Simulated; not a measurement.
# Cu4Si2Mg2S8, LDA: a self-consistent calculation at fixed positions

Program: an electronic-structure code (development build), plane waves with its own PAW datasets. The cell is a slab in vacuum. It was generated, and needn't be a real material.

## Input

Lengths are in Å, energies in eV and positions fractional. Keys for the starting density, mixing and convergence are left out.

```yaml
crystal:
  lattice:
    - [6.483425, 0.0, 0.0]
    - [-0.047034, 9.798965, 0.0]
    - [0.0, 0.0, 21.3445905]
  atoms:
    - { symbol: Cu, position: [0.830365, 0.192544, 0.42969191], spin: 1.0 }
    - { symbol: Cu, position: [0.145391, 0.977676, 0.53888807], spin: 1.0 }
    - { symbol: Cu, position: [0.827214, 0.451558, 0.54396788], spin: 1.0 }
    - { symbol: Cu, position: [0.188576, 0.699306, 0.42173133], spin: 1.0 }
    - { symbol: Si, position: [0.659541, 0.818445, 0.479669] }
    - { symbol: Si, position: [0.307648, 0.330558, 0.47723911] }
    - { symbol: Mg, position: [0.355687, 0.626321, 0.59413067] }
    - { symbol: Mg, position: [0.661956, 0.142492, 0.60177264] }
    - { symbol: S, position: [0.871364, 0.92004, 0.55258664] }
    - { symbol: S, position: [0.154057, 0.137015, 0.45596408] }
    - { symbol: S, position: [0.846568, 0.651891, 0.46193482] }
    - { symbol: S, position: [0.174258, 0.431691, 0.56139363] }
    - { symbol: S, position: [0.70499, 0.976853, 0.40605057] }
    - { symbol: S, position: [0.334405, 0.459671, 0.39822736] }
    - { symbol: S, position: [0.366603, 0.769634, 0.50690143] }
    - { symbol: S, position: [0.624008, 0.289982, 0.50041558] }
kpoints:
  mp_grid: { grid: [3, 2, 1], shift: [0.0, 0.0, 0.0] }
magnetization:
  spin_polarized: true
scf:
  occupations: { method: fermi_dirac }
hamiltonian:
  pseudopotentials: { kind: paw }
  xc: lda
efield:
  axis: 3
  dipole_correction: true
  amplitude: 0.264
basis:
  ecutwfc: 420
```

## Result

- Free energy: -38198.3490 eV per cell, -2387.3968 eV per atom (its zero depends on the PAW datasets)
- Energy extrapolated to zero smearing: -38198.1949 eV per cell
- Valence electrons: 152
- k-points at the start of the run: 4
- Spin: collinear, with every site's spin moment under 0.01 μB

Electrons near each atom are the smooth valence density's integral over a sphere (radii in Å: Cu 1.40, Si 1.40, Mg 1.40, S 1.32). The spheres may overlap, only waves up to 11 Å⁻¹ are summed, and the values aren't ionic charges.

| Atom | Electrons |
|---|---|
| Cu 1 | 18.58 |
| Cu 2 | 18.91 |
| Cu 3 | 18.43 |
| Cu 4 | 18.29 |
| Si 5 | 3.99 |
| Si 6 | 3.89 |
| Mg 7 | 8.93 |
| Mg 8 | 8.65 |
| S 9 | 5.71 |
| S 10 | 5.37 |
| S 11 | 5.36 |
| S 12 | 5.41 |
| S 13 | 5.24 |
| S 14 | 5.27 |
| S 15 | 5.56 |
| S 16 | 5.49 |

Long-wave Fourier components of the smooth valence density, as its integral over the cell times exp(-iG·r), in electrons:

| h k l | d, Å | Re | Im |
|---|---|---|---|
| 0 0 1 | 21.345 | -138 | -2.68 |
| 0 0 2 | 10.672 | 101 | 3.82 |
| 0 1 0 | 9.799 | 0.10 | -3.02 |
| 0 1 1 | 8.905 | 1.26 | 1.88 |
| 0 1 -1 | 8.905 | -2.13 | 3.64 |
| 0 1 2 | 7.218 | -1.18 | -0.17 |
| 0 1 -2 | 7.218 | 3.78 | -4.11 |
| 0 0 3 | 7.115 | -52.5 | -2.47 |
| 1 0 0 | 6.483 | 22.4 | 0.60 |
| 1 0 1 | 6.204 | -24.2 | -5.26 |
| 1 0 -1 | 6.204 | -20.0 | 3.70 |
| 0 1 3 | 5.757 | -0.46 | -1.61 |
| 0 1 -3 | 5.757 | -4.26 | 4.67 |
| 1 0 2 | 5.541 | 23.8 | 8.13 |

This state isn't known to be the ground state.
